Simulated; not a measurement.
# Li4Zn2Sn2Se8, r2SCAN: a self-consistent calculation at fixed positions

Program: an electronic-structure code (development build), plane waves with its own PAW datasets. The cell is strained, with displaced atoms. It was generated, and needn't be a real material.

## Input

Lengths are in Å, energies in eV and positions fractional. Keys for the starting density, mixing and convergence are left out.

```yaml
crystal:
  lattice:
    - [6.809781, 0.10241, -0.130828]
    - [0.107703, 7.131885, 0.072974]
    - [-0.170293, 0.086286, 8.069788]
  atoms:
    - { symbol: Li, position: [0.37607, 0.169823, 0.361093] }
    - { symbol: Li, position: [0.877573, 0.833827, 0.846385] }
    - { symbol: Li, position: [0.367688, 0.668364, 0.083035] }
    - { symbol: Li, position: [0.896602, 0.320713, 0.587581] }
    - { symbol: Zn, position: [0.363659, 0.672238, 0.605016] }
    - { symbol: Zn, position: [0.873139, 0.310034, 0.104315] }
    - { symbol: Sn, position: [0.866585, 0.81871, 0.35915] }
    - { symbol: Sn, position: [0.369606, 0.167386, 0.869958] }
    - { symbol: Se, position: [0.483382, 0.828921, 0.370311] }
    - { symbol: Se, position: [0.997681, 0.182723, 0.862953] }
    - { symbol: Se, position: [0.49375, 0.359525, 0.616054] }
    - { symbol: Se, position: [0.997535, 0.65194, 0.118452] }
    - { symbol: Se, position: [0.502787, 0.845505, 0.852636] }
    - { symbol: Se, position: [0.981998, 0.174025, 0.364592] }
    - { symbol: Se, position: [0.994444, 0.660736, 0.613268] }
    - { symbol: Se, position: [0.494834, 0.32246, 0.118189] }
kpoints:
  mp_grid: { grid: [3, 3, 3], shift: [0.5, 0.0, 0.5] }
magnetization:
  spin_polarized: false
scf:
  occupations: { method: fermi_dirac }
  lower_state_search: "off"
hamiltonian:
  pseudopotentials: { kind: paw }
  xc: r2scan
basis:
  ecutwfc: 500
```

## Result

- Free energy: -63388.5117 eV per cell, -3961.7820 eV per atom (its zero depends on the PAW datasets)
- Energy extrapolated to zero smearing: -63388.5117 eV per cell
- Valence electrons: 192
- k-points at the start of the run: 14
- Spin: not polarised

Electrons near each atom are the smooth valence density's integral over a sphere (radii in Å: Li 1.40, Zn 1.40, Sn 1.40, Se 1.40). The spheres may overlap, only waves up to 11 Å⁻¹ are summed, and the values aren't ionic charges.

| Atom | Electrons |
|---|---|
| Li 1 | 2.79 |
| Li 2 | 2.77 |
| Li 3 | 2.74 |
| Li 4 | 3.02 |
| Zn 5 | 11.34 |
| Zn 6 | 11.29 |
| Sn 7 | 12.26 |
| Sn 8 | 12.33 |
| Se 9 | 15.11 |
| Se 10 | 15.16 |
| Se 11 | 15.09 |
| Se 12 | 15.11 |
| Se 13 | 15.16 |
| Se 14 | 15.14 |
| Se 15 | 15.18 |
| Se 16 | 15.16 |

Long-wave Fourier components of the smooth valence density, as the integral over the cell of the density times exp(-iG·r), in electrons:

| h k l | d, Å | Re | Im |
|---|---|---|---|
| 0 0 1 | 8.064 | -1.38 | 0.34 |
| 0 1 0 | 7.128 | -1.88 | -1.69 |
| 1 0 0 | 6.803 | 0.58 | -0.36 |
| 0 1 1 | 5.399 | 4.11 | -25.6 |
| 1 0 -1 | 5.308 | -16.0 | 17.2 |
| 0 1 -1 | 5.284 | 1.83 | -25.0 |
| 1 0 1 | 5.098 | 18.1 | -15.8 |
| 1 1 0 | 4.999 | -2.55 | -0.76 |
| 1 -1 0 | 4.848 | -3.42 | 2.89 |
| 1 1 -1 | 4.277 | -13.3 | -3.66 |
| 1 -1 -1 | 4.237 | -6.77 | -9.81 |
| 1 1 1 | 4.221 | -7.58 | -7.53 |
| 1 -1 1 | 4.076 | -8.83 | -7.50 |
| 0 0 2 | 4.032 | 0.76 | 0.78 |

This state isn't known to be the ground state.
